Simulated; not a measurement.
# Bi2Cd2Br2Se4, PBE: a self-consistent calculation at fixed positions

Program: an electronic-structure code (development build), plane waves with its own PAW datasets. The cell is a known structure type with other elements put in, then strained and with its atoms displaced. It was generated, and needn't be a real material.

## Input

Lengths are in Å, energies in eV and positions fractional. Keys for the starting density, mixing and convergence are left out.

```yaml
crystal:
  lattice:
    - [-0.137862, 4.038195, 0.037788]
    - [6.905248, -2.242059, -0.161362]
    - [0.398963, -0.096404, -10.053804]
  atoms:
    - { symbol: Bi, position: [0.279572, 0.581544, 0.297186] }
    - { symbol: Bi, position: [0.718341, 0.424032, 0.701115] }
    - { symbol: Cd, position: [0.996828, 0.994672, 0.499458] }
    - { symbol: Cd, position: [0.981825, 0.001523, 0.000847] }
    - { symbol: Br, position: [0.665231, 0.287897, 0.078347] }
    - { symbol: Br, position: [0.361468, 0.713605, 0.932013] }
    - { symbol: Se, position: [0.901306, 0.832499, 0.257426] }
    - { symbol: Se, position: [0.109286, 0.164217, 0.742953] }
    - { symbol: Se, position: [0.345022, 0.709423, 0.555154] }
    - { symbol: Se, position: [0.642228, 0.290662, 0.455615] }
kpoints:
  mp_grid: { grid: [5, 3, 2], shift: [0.5, 0.5, 0.5] }
magnetization:
  spin_polarized: false
scf:
  occupations: { method: fermi_dirac, width: 0.0374 }
  lower_state_search: "off"
hamiltonian:
  pseudopotentials: { kind: paw }
  xc: pbe
basis:
  ecutwfc: 420
```

## Result

- Free energy: -68749.4381 eV per cell, -6874.9438 eV per atom (its zero depends on the PAW datasets)
- Energy extrapolated to zero smearing: -68749.4381 eV per cell
- Valence electrons: 148
- k-points at the start of the run: 15
- Spin: not polarised

Electrons near each atom are the smooth valence density's integral over a sphere (radii in Å: Bi 1.40, Cd 1.40, Br 1.40, Se 1.40). The spheres may overlap, only waves up to 11 Å⁻¹ are summed, and the values aren't ionic charges.

| Atom | Electrons |
|---|---|
| Bi 1 | 12.72 |
| Bi 2 | 12.75 |
| Cd 3 | 18.64 |
| Cd 4 | 18.54 |
| Br 5 | 6.02 |
| Br 6 | 6.03 |
| Se 7 | 15.11 |
| Se 8 | 15.09 |
| Se 9 | 14.99 |
| Se 10 | 15.00 |

Long-wave Fourier components of the smooth valence density, as its integral over the cell times exp(-iG·r), in electrons:

| h k l | d, Å | Re | Im |
|---|---|---|---|
| 0 0 1 | 10.042 | -27.3 | 0.41 |
| 0 1 0 | 6.814 | 18.4 | 0.98 |
| 0 1 1 | 5.801 | 32.5 | -0.57 |
| 0 1 -1 | 5.489 | -11.9 | -0.21 |
| 0 0 2 | 5.021 | 16.4 | -2.11 |
| 0 1 2 | 4.162 | 27.3 | 0.08 |
| 1 -1 0 | 3.937 | 27.0 | 0.35 |
| 0 1 -2 | 3.932 | 26.0 | -1.22 |
| 1 0 0 | 3.798 | 27.1 | 1.18 |
| 1 -1 -1 | 3.707 | 10.9 | 3.18 |
| 1 -1 1 | 3.625 | 9.89 | 3.77 |
| 1 0 1 | 3.554 | 15.8 | 0.86 |
| 1 0 -1 | 3.551 | 3.67 | 2.96 |
| 0 2 0 | 3.407 | 0.20 | 0.19 |

This state isn't known to be the ground state.
